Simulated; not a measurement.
# Pd16Ga8, a composed functional: a self-consistent calculation at fixed positions

Program: an electronic-structure code (development build), plane waves with its own PAW datasets. The cell is a slab in vacuum. It was generated, and needn't be a real material.

## Input

Lengths are in Å, energies in eV and positions fractional. Keys for the starting density, mixing and convergence are left out.

```yaml
crystal:
  lattice:
    - [4.001913, 0.0, 0.0]
    - [0.015635, -5.80885, 0.0]
    - [0.0, 0.0, 32.39594288]
  atoms:
    - { symbol: Pd, position: [0.188028, 0.050357, 0.26237853] }
    - { symbol: Pd, position: [0.320462, 0.061173, 0.51059659] }
    - { symbol: Pd, position: [0.748788, 0.477708, 0.39409907] }
    - { symbol: Pd, position: [0.819965, 0.481176, 0.63819876] }
    - { symbol: Pd, position: [0.229267, 0.541147, 0.28703833] }
    - { symbol: Pd, position: [0.355448, 0.546707, 0.53479919] }
    - { symbol: Pd, position: [0.781458, 0.966638, 0.41564069] }
    - { symbol: Pd, position: [0.856596, 0.990178, 0.65398245] }
    - { symbol: Pd, position: [0.271446, 0.173025, 0.36051099] }
    - { symbol: Pd, position: [0.303999, 0.160069, 0.60273058] }
    - { symbol: Pd, position: [0.841371, 0.364708, 0.48101634] }
    - { symbol: Pd, position: [0.827596, 0.371163, 0.7230281] }
    - { symbol: Pd, position: [0.309584, 0.6935, 0.44804199] }
    - { symbol: Pd, position: [0.347002, 0.70569, 0.69474782] }
    - { symbol: Pd, position: [0.782195, 0.83899, 0.3215532] }
    - { symbol: Pd, position: [0.806317, 0.824577, 0.56967044] }
    - { symbol: Ga, position: [0.299517, 0.696036, 0.36618845] }
    - { symbol: Ga, position: [0.284466, 0.731137, 0.61830821] }
    - { symbol: Ga, position: [0.776349, 0.818458, 0.49035849] }
    - { symbol: Ga, position: [0.887691, 0.794547, 0.73762147] }
    - { symbol: Ga, position: [0.252699, 0.208519, 0.43603797] }
    - { symbol: Ga, position: [0.331371, 0.243741, 0.69019436] }
    - { symbol: Ga, position: [0.763416, 0.323801, 0.31586955] }
    - { symbol: Ga, position: [0.73381, 0.327211, 0.55257529] }
kpoints:
  mp_grid: { grid: [5, 3, 1], shift: [0.0, 0.0, 0.0] }
magnetization:
  spin_polarized: false
scf:
  occupations: { method: fermi_dirac }
  lower_state_search: "off"
hamiltonian:
  pseudopotentials: { kind: paw }
  xc:
    exchange: { pbe: { weight: 1.0, kappa: 1.088, mu: 0.2132 } }
    correlation: pbe
efield:
  axis: 3
  dipole_correction: true
  amplitude: -0.241
basis:
  ecutwfc: 420
```

## Result

- Free energy: -141820.4534 eV per cell, -5909.1856 eV per atom (its zero depends on the PAW datasets)
- Energy extrapolated to zero smearing: -141820.2579 eV per cell
- Valence electrons: 392
- k-points at the start of the run: 8
- Spin: not polarised

Electrons near each atom are the smooth valence density's integral over a sphere (radii in Å: Pd 1.40, Ga 1.40). The spheres may overlap, only waves up to 11 Å⁻¹ are summed, and the values aren't ionic charges.

| Atom | Electrons |
|---|---|
| Pd 1 | 16.96 |
| Pd 2 | 17.40 |
| Pd 3 | 17.35 |
| Pd 4 | 17.26 |
| Pd 5 | 17.19 |
| Pd 6 | 17.58 |
| Pd 7 | 17.37 |
| Pd 8 | 17.30 |
| Pd 9 | 17.31 |
| Pd 10 | 17.28 |
| Pd 11 | 17.46 |
| Pd 12 | 17.34 |
| Pd 13 | 17.39 |
| Pd 14 | 17.39 |
| Pd 15 | 17.19 |
| Pd 16 | 17.32 |
| Ga 17 | 12.15 |
| Ga 18 | 12.30 |
| Ga 19 | 12.33 |
| Ga 20 | 11.94 |
| Ga 21 | 12.34 |
| Ga 22 | 12.16 |
| Ga 23 | 12.03 |
| Ga 24 | 12.70 |

Long-wave Fourier components of the smooth valence density, as the integral over the cell of the density times exp(-iG·r), in electrons:

| h k l | d, Å | Re | Im |
|---|---|---|---|
| 0 0 1 | 32.396 | -252 | 3.81 |
| 0 0 2 | 16.198 | 7.58 | -0.55 |
| 0 0 3 | 10.799 | 75.3 | -6.47 |
| 0 0 4 | 8.099 | 1.49 | 8.28 |
| 0 0 5 | 6.479 | -48.1 | -3.11 |
| 0 1 0 | 5.809 | -5.02 | 5.56 |
| 0 1 1 | 5.718 | -4.03 | -12.2 |
| 0 1 -1 | 5.718 | 9.46 | 6.74 |
| 0 1 2 | 5.468 | 4.79 | -2.95 |
| 0 1 -2 | 5.468 | 0.86 | -0.46 |
| 0 0 6 | 5.399 | 4.01 | -1.68 |
| 0 1 3 | 5.116 | -0.57 | 14.3 |
| 0 1 -3 | 5.116 | -7.10 | -9.29 |
| 0 1 4 | 4.720 | -5.62 | -0.72 |

This state isn't known to be the ground state.
